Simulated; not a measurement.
# Pd2CaS2, r2SCAN +U: a self-consistent calculation at fixed positions

Program: an electronic-structure code (development build), plane waves with its own PAW datasets. The cell is a known structure type with other elements put in, at an estimated volume. It was generated, and needn't be a real material.

## Input

Lengths are in Å, energies in eV and positions fractional. Keys for the starting density, mixing and convergence are left out.

```yaml
crystal:
  lattice:
    - [2.00258945, 3.46858689, 0.0]
    - [-2.00258945, 3.46858689, 0.0]
    - [0.0, 0.0, 6.63090953]
  atoms:
    - { symbol: Pd, position: [0.3333, 0.3334, 0.37649] }
    - { symbol: Pd, position: [0.6667, 0.6666, 0.62351] }
    - { symbol: Ca, position: [0.0, 0.0, 0.0] }
    - { symbol: S, position: [0.3333, 0.3334, 0.7463] }
    - { symbol: S, position: [0.6667, 0.6666, 0.2537] }
kpoints:
  mp_grid: { grid: [5, 5, 3], shift: [0.0, 0.0, 0.5] }
magnetization:
  spin_polarized: false
scf:
  occupations: { method: gaussian, width: 0.0766 }
  lower_state_search: "off"
hamiltonian:
  pseudopotentials: { kind: paw }
  xc: r2scan
  hubbard:
    projectors: all-electron-ortho-atomic
    sites: [{ species: Pd, l: d, u_eff: 3.38 }]
basis:
  ecutwfc: 500
```

## Result

- Free energy: -17607.2914 eV per cell, -3521.4583 eV per atom (its zero depends on the PAW datasets)
- Energy extrapolated to zero smearing: -17607.2824 eV per cell
- Valence electrons: 58
- k-points at the start of the run: 24
- Spin: not polarised

Electrons near each atom are the smooth valence density's integral over a sphere (radii in Å: Pd 1.40, Ca 1.40, S 1.32). The spheres may overlap, only waves up to 11 Å⁻¹ are summed, and the values aren't ionic charges.

| Atom | Electrons |
|---|---|
| Pd 1 | 17.47 |
| Pd 2 | 17.47 |
| Ca 3 | 8.47 |
| S 4 | 5.49 |
| S 5 | 5.49 |

Eigenvalues of the Hubbard occupation matrices (for one spin):

- Pd 1 4d: 0.91 0.91 0.94 0.97 0.97
- Pd 2 4d: 0.91 0.91 0.94 0.97 0.97

Long-wave Fourier components of the smooth valence density, as its integral over the cell times exp(-iG·r), in electrons:

| h k l | d, Å | Re | Im |
|---|---|---|---|
| 0 0 1 | 6.631 | -15.0 | 0.00 |
| 1 0 0 | 3.469 | -9.91 | 0.00 |
| 1 1 0 | 3.469 | -9.91 | 0.00 |
| 0 1 0 | 3.469 | -9.92 | 0.00 |
| 0 0 2 | 3.316 | 0.43 | 0.00 |
| 1 0 1 | 3.074 | 4.40 | 0.00 |
| 1 0 -1 | 3.074 | 24.0 | 0.00 |
| 1 1 1 | 3.074 | 24.0 | 0.00 |
| 1 1 -1 | 3.074 | 4.40 | 0.00 |
| 0 1 1 | 3.074 | 4.41 | 0.00 |
| 0 1 -1 | 3.074 | 24.0 | 0.00 |
| 1 0 2 | 2.397 | 22.3 | 0.00 |
| 1 0 -2 | 2.397 | -10.4 | 0.00 |
| 1 1 2 | 2.397 | -10.4 | 0.00 |

This state isn't known to be the ground state.
